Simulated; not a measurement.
# Ag4In8, PBE: a self-consistent calculation at fixed positions

Program: an electronic-structure code (development build), plane waves with its own PAW datasets. The cell is a slab in vacuum. It was generated, and needn't be a real material.

## Input

Lengths are in Å, energies in eV and positions fractional. Keys for the starting density, mixing and convergence are left out.

```yaml
crystal:
  lattice:
    - [5.71629, 0.0, 0.0]
    - [-1.382401, -5.482946, 0.0]
    - [0.0, 0.0, 16.094225]
  atoms:
    - { symbol: Ag, position: [0.701495, 0.267192, 0.210402] }
    - { symbol: Ag, position: [0.309675, 0.625312, 0.485884] }
    - { symbol: Ag, position: [0.882624, 0.07882, 0.068494] }
    - { symbol: Ag, position: [0.4978, 0.430729, 0.353051] }
    - { symbol: In, position: [0.761125, 0.563372, 0.0451] }
    - { symbol: In, position: [0.358088, 0.91595, 0.327267] }
    - { symbol: In, position: [0.233843, 0.409449, 0.185993] }
    - { symbol: In, position: [0.828869, 0.776909, 0.462527] }
    - { symbol: In, position: [0.849382, 0.794832, 0.238818] }
    - { symbol: In, position: [0.455986, 0.163248, 0.515603] }
    - { symbol: In, position: [0.351625, 0.940989, 0.094637] }
    - { symbol: In, position: [0.966632, 0.304036, 0.376504] }
kpoints:
  mp_grid: { grid: [3, 4, 1], shift: [0.5, 0.5, 0.0] }
magnetization:
  spin_polarized: false
scf:
  occupations: { method: fermi_dirac }
  lower_state_search: "off"
hamiltonian:
  pseudopotentials: { kind: paw }
  xc: pbe
basis:
  ecutwfc: 420
```

## Result

- Free energy: -75143.5537 eV per cell, -6261.9628 eV per atom (its zero depends on the PAW datasets)
- Energy extrapolated to zero smearing: -75143.4901 eV per cell
- Valence electrons: 180
- k-points at the start of the run: 6
- Spin: not polarised

Electrons near each atom are the smooth valence density's integral over a sphere (radii in Å: Ag 1.40, In 1.40). The spheres may overlap, only waves up to 11 Å⁻¹ are summed, and the values aren't ionic charges.

| Atom | Electrons |
|---|---|
| Ag 1 | 18.09 |
| Ag 2 | 18.03 |
| Ag 3 | 18.00 |
| Ag 4 | 18.12 |
| In 5 | 11.31 |
| In 6 | 11.39 |
| In 7 | 11.35 |
| In 8 | 11.35 |
| In 9 | 11.37 |
| In 10 | 11.31 |
| In 11 | 11.33 |
| In 12 | 11.38 |

Long-wave Fourier components of the smooth valence density, as its integral over the cell times exp(-iG·r), in electrons:

| h k l | d, Å | Re | Im |
|---|---|---|---|
| 0 0 1 | 16.094 | -19.7 | -99.3 |
| 0 0 2 | 8.047 | 18.8 | -4.56 |
| 1 0 0 | 5.543 | -15.1 | 11.8 |
| 0 1 0 | 5.483 | -6.77 | -10.3 |
| 0 0 3 | 5.365 | -15.0 | -28.7 |
| 1 0 1 | 5.241 | 35.1 | 30.9 |
| 1 0 -1 | 5.241 | 11.0 | 19.0 |
| 0 1 1 | 5.190 | 5.51 | -3.94 |
| 0 1 -1 | 5.190 | 34.1 | -15.0 |
| 1 0 2 | 4.565 | 10.5 | -17.3 |
| 1 0 -2 | 4.565 | -8.89 | 3.73 |
| 0 1 2 | 4.531 | -2.73 | -1.96 |
| 0 1 -2 | 4.531 | 10.6 | 37.6 |
| 1 -1 0 | 4.484 | -0.21 | -0.38 |

This state isn't known to be the ground state.
